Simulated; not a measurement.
# Cd4N8Br8, a composed functional: a self-consistent calculation at fixed positions

Program: an electronic-structure code (development build), plane waves with its own PAW datasets. The cell is strained, with displaced atoms. It was generated, and needn't be a real material.

## Input

Lengths are in Å, energies in eV and positions fractional. Keys for the starting density, mixing and convergence are left out.

```yaml
crystal:
  lattice:
    - [-4.064919, -8.382483, 0.002417]
    - [4.098994, -0.018876, 8.664288]
    - [-4.123761, 4.218457, 4.33467]
  atoms:
    - { symbol: Cd, position: [0.994337, 0.014627, 0.001362] }
    - { symbol: Cd, position: [0.503448, 0.494404, 0.00022] }
    - { symbol: Cd, position: [0.753163, 0.248105, 0.496865] }
    - { symbol: Cd, position: [0.242407, 0.732014, 0.500348] }
    - { symbol: "N", position: [0.564921, 0.190629, 0.62177] }
    - { symbol: "N", position: [0.064941, 0.692368, 0.656762] }
    - { symbol: "N", position: [0.310829, 0.435331, 0.098544] }
    - { symbol: "N", position: [0.807578, 0.929161, 0.120417] }
    - { symbol: "N", position: [0.175446, 0.062527, 0.897195] }
    - { symbol: "N", position: [0.677802, 0.53875, 0.900725] }
    - { symbol: "N", position: [0.930815, 0.314505, 0.368061] }
    - { symbol: "N", position: [0.430429, 0.811695, 0.363113] }
    - { symbol: Br, position: [0.19628, 0.041357, 0.393313] }
    - { symbol: Br, position: [0.698119, 0.571427, 0.358309] }
    - { symbol: Br, position: [0.947394, 0.29522, 0.886243] }
    - { symbol: Br, position: [0.443859, 0.79277, 0.883946] }
    - { symbol: Br, position: [0.570074, 0.198898, 0.139251] }
    - { symbol: Br, position: [0.071822, 0.693955, 0.10784] }
    - { symbol: Br, position: [0.299652, 0.441535, 0.605906] }
    - { symbol: Br, position: [0.837374, 0.936636, 0.631329] }
kpoints:
  mp_grid: { grid: [2, 2, 3], shift: [0.5, 0.0, 0.5] }
magnetization:
  spin_polarized: false
scf:
  occupations: { method: fermi_dirac, width: 0.0179 }
  lower_state_search: "off"
hamiltonian:
  pseudopotentials: { kind: paw }
  xc: { exchange: { rpw86: 0.52, rpbe: 0.48 }, correlation: pbe }
basis:
  ecutwfc: 420
```

## Result

- Free energy: -58618.1110 eV per cell, -2930.9056 eV per atom (its zero depends on the PAW datasets)
- Energy extrapolated to zero smearing: -58618.0722 eV per cell
- Valence electrons: 176
- k-points at the start of the run: 6
- Spin: not polarised

Electrons near each atom are the smooth valence density's integral over a sphere (radii in Å: Cd 1.40, N 1.02, Br 1.40). The spheres may overlap, only waves up to 11 Å⁻¹ are summed, and the values aren't ionic charges.

| Atom | Electrons |
|---|---|
| Cd 1 | 18.96 |
| Cd 2 | 19.09 |
| Cd 3 | 18.84 |
| Cd 4 | 18.71 |
| N 5 | 4.20 |
| N 6 | 4.16 |
| N 7 | 4.24 |
| N 8 | 4.21 |
| N 9 | 4.28 |
| N 10 | 4.35 |
| N 11 | 4.23 |
| N 12 | 4.16 |
| Br 13 | 5.83 |
| Br 14 | 5.82 |
| Br 15 | 5.88 |
| Br 16 | 5.83 |
| Br 17 | 5.86 |
| Br 18 | 5.81 |
| Br 19 | 5.86 |
| Br 20 | 5.83 |

Long-wave Fourier components of the smooth valence density, as its integral over the cell times exp(-iG·r), in electrons:

| h k l | d, Å | Re | Im |
|---|---|---|---|
| 0 1 0 | 9.104 | -2.25 | -1.70 |
| 1 0 0 | 8.905 | 2.69 | 0.34 |
| 0 0 1 | 6.807 | 2.78 | -1.43 |
| 1 -1 0 | 6.762 | 0.45 | 2.75 |
| 0 1 1 | 6.280 | -0.46 | -1.27 |
| 1 0 -1 | 6.140 | -3.10 | -0.75 |
| 1 1 0 | 6.032 | 74.0 | 1.94 |
| 1 -1 -1 | 6.031 | 72.9 | -0.69 |
| 1 0 1 | 4.888 | 1.05 | 3.77 |
| 0 1 -1 | 4.883 | 0.39 | -1.60 |
| 0 2 0 | 4.552 | -1.35 | -4.60 |
| 1 1 1 | 4.543 | -1.27 | -3.00 |
| 1 1 -1 | 4.486 | 3.82 | -4.66 |
| 2 0 0 | 4.453 | -0.35 | -1.39 |

This state isn't known to be the ground state.
